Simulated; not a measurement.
# WSr2O6Co, a composed functional: a self-consistent calculation at fixed positions

Program: an electronic-structure code (development build), plane waves with its own PAW datasets. The cell is a slab in vacuum. It was generated, and needn't be a real material.

## Input

Lengths are in Å, energies in eV and positions fractional. Keys for the starting density, mixing and convergence are left out.

```yaml
crystal:
  lattice:
    - [5.332474, 0.0, 0.0]
    - [2.556923, 4.719619, 0.0]
    - [0.0, 0.0, 13.60305]
  atoms:
    - { symbol: W, position: [0.114091, 0.135987, 0.122519], spin: 1.0 }
    - { symbol: Sr, position: [0.450398, 0.460792, 0.200574] }
    - { symbol: Sr, position: [0.800714, 0.796247, 0.038679] }
    - { symbol: O, position: [0.948433, 0.463165, 0.202904] }
    - { symbol: O, position: [0.437426, 0.973744, 0.206002] }
    - { symbol: O, position: [0.285223, 0.796617, 0.04067] }
    - { symbol: O, position: [0.795411, 0.291674, 0.042177] }
    - { symbol: O, position: [0.277795, 0.301892, 0.038963] }
    - { symbol: O, position: [0.937201, 0.978468, 0.202456] }
    - { symbol: Co, position: [0.782636, 0.801217, 0.279135], spin: -3.0 }
kpoints:
  mp_grid: { grid: [4, 4, 1], shift: [0.5, 0.5, 0.0] }
magnetization:
  spin_polarized: true
scf:
  occupations: { method: cold, width: 0.0154 }
hamiltonian:
  pseudopotentials: { kind: paw }
  xc: { exchange: r2scan, correlation: pbesol }
basis:
  ecutwfc: 500
```

## Result

- Free energy: -26094.1455 eV per cell, -2609.4145 eV per atom (its zero depends on the PAW datasets)
- Energy extrapolated to zero smearing: -26094.1455 eV per cell
- Valence electrons: 87
- k-points at the start of the run: 8
- Spin: collinear
- Total spin moment of the cell: about -3.0 μB

Electrons near each atom are the smooth valence density's integral over a sphere (radii in Å: W 1.40, Sr 1.40, O 0.95, Co 1.39). The spheres may overlap, only waves up to 11 Å⁻¹ are summed, and the values aren't ionic charges. The spin moments are the program's own, from other spheres that don't overlap.

| Atom | Electrons | Spin moment, μB |
|---|---|---|
| W 1 | 13.85 | 0.00 |
| Sr 2 | 8.06 | 0.00 |
| Sr 3 | 8.01 | 0.00 |
| O 4 | 5.86 | -0.08 |
| O 5 | 5.85 | -0.10 |
| O 6 | 5.71 | -0.03 |
| O 7 | 5.77 | -0.01 |
| O 8 | 5.73 | -0.03 |
| O 9 | 5.88 | -0.10 |
| Co 10 | 16.87 | -2.25 |

Long-wave Fourier components of the smooth valence density, as its integral over the cell times exp(-iG·r), in electrons:

| h k l | d, Å | Re | Im |
|---|---|---|---|
| 0 0 1 | 13.603 | 41.4 | -58.6 |
| 0 0 2 | 6.801 | -12.9 | -33.1 |
| 0 1 0 | 4.720 | 10.5 | 6.07 |
| 1 0 0 | 4.689 | 10.8 | 8.09 |
| 1 1 0 | 4.596 | -12.2 | -1.33 |
| 0 0 3 | 4.534 | -0.14 | 3.79 |
| 0 1 1 | 4.459 | 10.9 | -15.4 |
| 0 1 -1 | 4.459 | -3.85 | 1.10 |
| 1 0 1 | 4.433 | 15.1 | -13.9 |
| 1 0 -1 | 4.433 | -3.62 | 0.74 |
| 1 1 1 | 4.355 | 2.97 | 4.22 |
| 1 1 -1 | 4.355 | 1.27 | -18.5 |
| 0 1 2 | 3.877 | -15.2 | -14.6 |
| 0 1 -2 | 3.877 | 8.22 | -7.19 |

This state isn't known to be the ground state.
